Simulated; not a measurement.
# Tl3Er3Pd3, PBE: a self-consistent calculation at fixed positions

Program: an electronic-structure code (development build), plane waves with its own PAW datasets. The cell is strained, with displaced atoms. It was generated, and needn't be a real material.

## Input

Lengths are in Å, energies in eV and positions fractional. Keys for the starting density, mixing and convergence are left out.

```yaml
crystal:
  lattice:
    - [7.685721, 0.002614, 0.03275]
    - [-3.840597, 6.610772, 0.028312]
    - [0.015701, 0.024737, 3.672626]
  atoms:
    - { symbol: Tl, position: [0.209625, 0.997245, 0.010034] }
    - { symbol: Tl, position: [0.750567, 0.739215, 0.000402] }
    - { symbol: Tl, position: [0.982022, 0.253591, 0.026251] }
    - { symbol: Er, position: [0.580333, 0.984679, 0.499607] }
    - { symbol: Er, position: [0.410441, 0.426528, 0.468753] }
    - { symbol: Er, position: [0.996195, 0.602075, 0.53313] }
    - { symbol: Pd, position: [0.321375, 0.646059, 0.99382] }
    - { symbol: Pd, position: [0.643494, 0.328665, 0.974432] }
    - { symbol: Pd, position: [0.998829, 0.011873, 0.502242] }
kpoints:
  mp_grid: { grid: [3, 3, 5], shift: [0.0, 0.0, 0.5] }
magnetization:
  spin_polarized: false
scf:
  occupations: { method: fermi_dirac }
  lower_state_search: "off"
hamiltonian:
  pseudopotentials: { kind: paw }
  xc: pbe
basis:
  ecutwfc: 420
```

## Result

- Free energy: -91513.0789 eV per cell, -10168.1199 eV per atom (its zero depends on the PAW datasets)
- Energy extrapolated to zero smearing: -91512.2352 eV per cell
- Valence electrons: 159
- k-points at the start of the run: 23
- Spin: not polarised

Electrons near each atom are the smooth valence density's integral over a sphere (radii in Å: Tl 1.40, Er 1.40, Pd 1.40). The spheres may overlap, only waves up to 11 Å⁻¹ are summed, and the values aren't ionic charges.

| Atom | Electrons |
|---|---|
| Tl 1 | 11.61 |
| Tl 2 | 11.56 |
| Tl 3 | 11.54 |
| Er 4 | 20.01 |
| Er 5 | 20.12 |
| Er 6 | 20.07 |
| Pd 7 | 17.41 |
| Pd 8 | 17.34 |
| Pd 9 | 17.74 |

Long-wave Fourier components of the smooth valence density, as its integral over the cell times exp(-iG·r), in electrons:

| h k l | d, Å | Re | Im |
|---|---|---|---|
| 1 0 0 | 6.646 | -1.19 | -0.68 |
| 1 -1 0 | 6.643 | 2.51 | 1.28 |
| 0 1 0 | 6.612 | -5.12 | 2.47 |
| 2 -1 0 | 3.843 | 12.9 | -17.8 |
| 1 1 0 | 3.825 | 14.8 | 17.3 |
| 1 -2 0 | 3.823 | 8.78 | 15.1 |
| 0 0 1 | 3.672 | -10.1 | 1.08 |
| 2 0 0 | 3.323 | 25.3 | -2.58 |
| 2 -2 0 | 3.321 | 14.1 | -1.86 |
| 0 2 0 | 3.306 | 23.5 | -3.46 |
| 1 0 1 | 3.234 | -8.10 | 2.79 |
| 0 1 1 | 3.229 | -11.7 | -4.91 |
| 1 -1 1 | 3.215 | -0.76 | -8.78 |
| 1 -1 -1 | 3.213 | -9.54 | 3.60 |

This state isn't known to be the ground state.
